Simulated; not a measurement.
# I6PdCs2, r2SCAN: a self-consistent calculation at fixed positions

Program: an electronic-structure code (development build), plane waves with its own PAW datasets. The cell is a known structure type with other elements put in, at an estimated volume. It was generated, and needn't be a real material.

## Input

Lengths are in Å, energies in eV and positions fractional. Keys for the starting density, mixing and convergence are left out.

```yaml
crystal:
  lattice:
    - [0.0, 5.720974, 5.720974]
    - [5.720974, 0.0, 5.720974]
    - [5.720974, 5.720974, 0.0]
  atoms:
    - { symbol: I, position: [0.762, 0.238, 0.238] }
    - { symbol: I, position: [0.238, 0.762, 0.238] }
    - { symbol: I, position: [0.238, 0.762, 0.762] }
    - { symbol: I, position: [0.762, 0.238, 0.762] }
    - { symbol: I, position: [0.238, 0.238, 0.762] }
    - { symbol: I, position: [0.762, 0.762, 0.238] }
    - { symbol: Pd, position: [0.0, 0.0, 0.0] }
    - { symbol: Cs, position: [0.25, 0.25, 0.25] }
    - { symbol: Cs, position: [0.75, 0.75, 0.75] }
kpoints:
  mp_grid: { grid: [3, 3, 3], shift: [0.0, 0.0, 0.0] }
magnetization:
  spin_polarized: false
scf:
  occupations: { method: fermi_dirac }
  lower_state_search: "off"
hamiltonian:
  pseudopotentials: { kind: paw }
  xc: r2scan
basis:
  ecutwfc: 500
```

## Result

- Free energy: -63534.1929 eV per cell, -7059.3548 eV per atom (its zero depends on the PAW datasets)
- Energy extrapolated to zero smearing: -63534.1639 eV per cell
- Valence electrons: 138
- k-points at the start of the run: 4
- Spin: not polarised

Electrons near each atom are the smooth valence density's integral over a sphere (radii in Å: I 1.40, Pd 1.40, Cs 1.40). The spheres may overlap, only waves up to 11 Å⁻¹ are summed, and the values aren't ionic charges.

| Atom | Electrons |
|---|---|
| I 1 | 15.06 |
| I 2 | 15.06 |
| I 3 | 15.06 |
| I 4 | 15.06 |
| I 5 | 15.06 |
| I 6 | 15.06 |
| Pd 7 | 17.21 |
| Cs 8 | 6.67 |
| Cs 9 | 6.67 |

Long-wave Fourier components of the smooth valence density, as its integral over the cell times exp(-iG·r), in electrons:

| h k l | d, Å | Re | Im |
|---|---|---|---|
| 0 0 1 | 6.606 | 23.0 | 0.00 |
| 0 1 0 | 6.606 | 23.0 | 0.00 |
| 1 0 0 | 6.606 | 23.0 | 0.00 |
| 1 1 1 | 6.606 | 23.0 | 0.00 |
| 0 1 1 | 5.721 | 32.1 | 0.00 |
| 1 0 1 | 5.721 | 32.1 | 0.00 |
| 1 1 0 | 5.721 | 32.1 | 0.00 |
| 1 2 1 | 4.045 | -1.35 | 0.00 |
| 2 1 1 | 4.045 | -1.35 | 0.00 |
| 0 1 -1 | 4.045 | -1.35 | 0.00 |
| 1 0 -1 | 4.045 | -1.35 | 0.00 |
| 1 1 2 | 4.045 | -1.35 | 0.00 |
| 1 -1 0 | 4.045 | -1.35 | 0.00 |
| 0 1 2 | 3.450 | 11.1 | 0.00 |

This state isn't known to be the ground state.
